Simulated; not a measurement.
# F6CdZr, PBEsol: a self-consistent calculation at fixed positions

Program: an electronic-structure code (development build), plane waves with its own PAW datasets. The cell is a known structure type with other elements put in, at an estimated volume. It was generated, and needn't be a real material.

## Input

Lengths are in Å, energies in eV and positions fractional. Keys for the starting density, mixing and convergence are left out.

```yaml
crystal:
  lattice:
    - [5.464117, 0.0, 0.0]
    - [-2.732059, 4.732068, 0.0]
    - [-2.732059, 1.577356, 4.82188]
  atoms:
    - { symbol: F, position: [0.385, 0.96, 0.21] }
    - { symbol: F, position: [0.04, 0.215, 0.21] }
    - { symbol: F, position: [0.785, 0.615, 0.21] }
    - { symbol: F, position: [0.615, 0.04, 0.79] }
    - { symbol: F, position: [0.96, 0.785, 0.79] }
    - { symbol: F, position: [0.215, 0.385, 0.79] }
    - { symbol: Cd, position: [0.0, 0.0, 0.0] }
    - { symbol: Zr, position: [0.5, 0.5, 0.5] }
kpoints:
  mp_grid: { grid: [4, 4, 4], shift: [0.0, 0.0, 0.0] }
magnetization:
  spin_polarized: false
scf:
  occupations: { method: fermi_dirac }
  lower_state_search: "off"
hamiltonian:
  pseudopotentials: { kind: paw }
  xc: pbesol
basis:
  ecutwfc: 420
```

## Result

- Free energy: -17114.2107 eV per cell, -2139.2763 eV per atom (its zero depends on the PAW datasets)
- Energy extrapolated to zero smearing: -17114.2061 eV per cell
- Valence electrons: 74
- k-points at the start of the run: 14
- Spin: not polarised

Electrons near each atom are the smooth valence density's integral over a sphere (radii in Å: F 0.96, Cd 1.40, Zr 1.40). The spheres may overlap, only waves up to 11 Å⁻¹ are summed, and the values aren't ionic charges.

| Atom | Electrons |
|---|---|
| F 1 | 6.69 |
| F 2 | 6.69 |
| F 3 | 6.69 |
| F 4 | 6.69 |
| F 5 | 6.69 |
| F 6 | 6.69 |
| Cd 7 | 20.08 |
| Zr 8 | 9.21 |

Long-wave Fourier components of the smooth valence density, as its integral over the cell times exp(-iG·r), in electrons:

| h k l | d, Å | Re | Im |
|---|---|---|---|
| 0 0 1 | 4.822 | 18.0 | 0.00 |
| 1 0 0 | 4.497 | 14.0 | 0.00 |
| 1 -1 -1 | 4.497 | 14.0 | 0.00 |
| 0 1 0 | 4.497 | 14.0 | 0.00 |
| 1 -1 0 | 3.960 | 23.2 | 0.00 |
| 0 1 1 | 3.960 | 23.2 | 0.00 |
| 1 0 -1 | 3.960 | 23.2 | 0.00 |
| 0 1 -1 | 2.873 | 20.4 | 0.00 |
| 1 0 1 | 2.873 | 20.4 | 0.00 |
| 1 -1 -2 | 2.873 | 20.4 | 0.00 |
| 2 -1 -1 | 2.732 | 3.22 | 0.00 |
| 1 1 0 | 2.732 | 3.22 | 0.00 |
| 1 -2 -1 | 2.732 | 3.22 | 0.00 |
| 0 1 2 | 2.468 | 3.07 | 0.00 |

This state isn't known to be the ground state.
